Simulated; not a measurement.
# Sn4Sb2Nb10, r2SCAN: a self-consistent calculation at fixed positions

Program: an electronic-structure code (development build), plane waves with its own PAW datasets. The cell is a known structure type with other elements put in, at an estimated volume. It was generated, and needn't be a real material.

## Input

Lengths are in Å, energies in eV and positions fractional. Keys for the starting density, mixing and convergence are left out.

```yaml
crystal:
  lattice:
    - [0.0, 0.0, 5.322425]
    - [5.441684, -5.441684, 2.661213]
    - [5.441684, 5.441684, -2.661213]
  atoms:
    - { symbol: Sn, position: [0.668, 0.5, 0.836] }
    - { symbol: Sn, position: [0.168, 0.164, 0.5] }
    - { symbol: Sn, position: [0.332, 0.5, 0.164] }
    - { symbol: Sn, position: [0.832, 0.836, 0.5] }
    - { symbol: Sb, position: [0.25, 0.0, 0.0] }
    - { symbol: Sb, position: [0.75, 0.0, 0.0] }
    - { symbol: Nb, position: [0.75, 0.5, 0.5] }
    - { symbol: Nb, position: [0.25, 0.5, 0.5] }
    - { symbol: Nb, position: [0.2204, 0.852, 0.2928] }
    - { symbol: Nb, position: [0.0724, 0.7072, 0.852] }
    - { symbol: Nb, position: [0.7796, 0.148, 0.7072] }
    - { symbol: Nb, position: [0.9276, 0.2928, 0.148] }
    - { symbol: Nb, position: [0.2796, 0.2928, 0.852] }
    - { symbol: Nb, position: [0.4276, 0.852, 0.7072] }
    - { symbol: Nb, position: [0.7204, 0.7072, 0.148] }
    - { symbol: Nb, position: [0.5724, 0.148, 0.2928] }
kpoints:
  mp_grid: { grid: [4, 3, 3], shift: [0.0, 0.5, 0.5] }
magnetization:
  spin_polarized: false
scf:
  occupations: { method: fermi_dirac }
  lower_state_search: "off"
hamiltonian:
  pseudopotentials: { kind: paw }
  xc: r2scan
basis:
  ecutwfc: 500
```

## Result

- Free energy: -82791.2358 eV per cell, -5174.4522 eV per atom (its zero depends on the PAW datasets)
- Energy extrapolated to zero smearing: -82791.0654 eV per cell
- Valence electrons: 216
- k-points at the start of the run: 14
- Spin: not polarised

Electrons near each atom are the smooth valence density's integral over a sphere (radii in Å: Sn 1.40, Sb 1.40, Nb 1.40). The spheres may overlap, only waves up to 11 Å⁻¹ are summed, and the values aren't ionic charges.

| Atom | Electrons |
|---|---|
| Sn 1 | 12.53 |
| Sn 2 | 12.53 |
| Sn 3 | 12.53 |
| Sn 4 | 12.53 |
| Sb 5 | 13.64 |
| Sb 6 | 13.64 |
| Nb 7 | 11.33 |
| Nb 8 | 11.33 |
| Nb 9 | 11.24 |
| Nb 10 | 11.24 |
| Nb 11 | 11.24 |
| Nb 12 | 11.24 |
| Nb 13 | 11.24 |
| Nb 14 | 11.24 |
| Nb 15 | 11.24 |
| Nb 16 | 11.24 |

Long-wave Fourier components of the smooth valence density, as its integral over the cell times exp(-iG·r), in electrons:

| h k l | d, Å | Re | Im |
|---|---|---|---|
| 0 0 1 | 7.696 | 6.96 | 0.00 |
| 0 1 0 | 7.696 | 6.96 | 0.00 |
| 0 1 -1 | 5.442 | 8.61 | 0.00 |
| 0 1 1 | 5.442 | 8.62 | 0.00 |
| 0 0 2 | 3.848 | 9.44 | 0.00 |
| 0 2 0 | 3.848 | 9.44 | 0.00 |
| 1 0 1 | 3.592 | -8.10 | 0.00 |
| 1 1 -2 | 3.592 | -8.10 | 0.00 |
| 1 -1 0 | 3.592 | 8.10 | 0.00 |
| 1 0 -2 | 3.592 | 8.10 | 0.00 |
| 1 2 0 | 3.592 | -8.10 | 0.00 |
| 1 2 -1 | 3.592 | 8.10 | 0.00 |
| 1 -1 -1 | 3.592 | -8.10 | 0.00 |
| 1 1 1 | 3.592 | 8.10 | 0.00 |

This state isn't known to be the ground state.
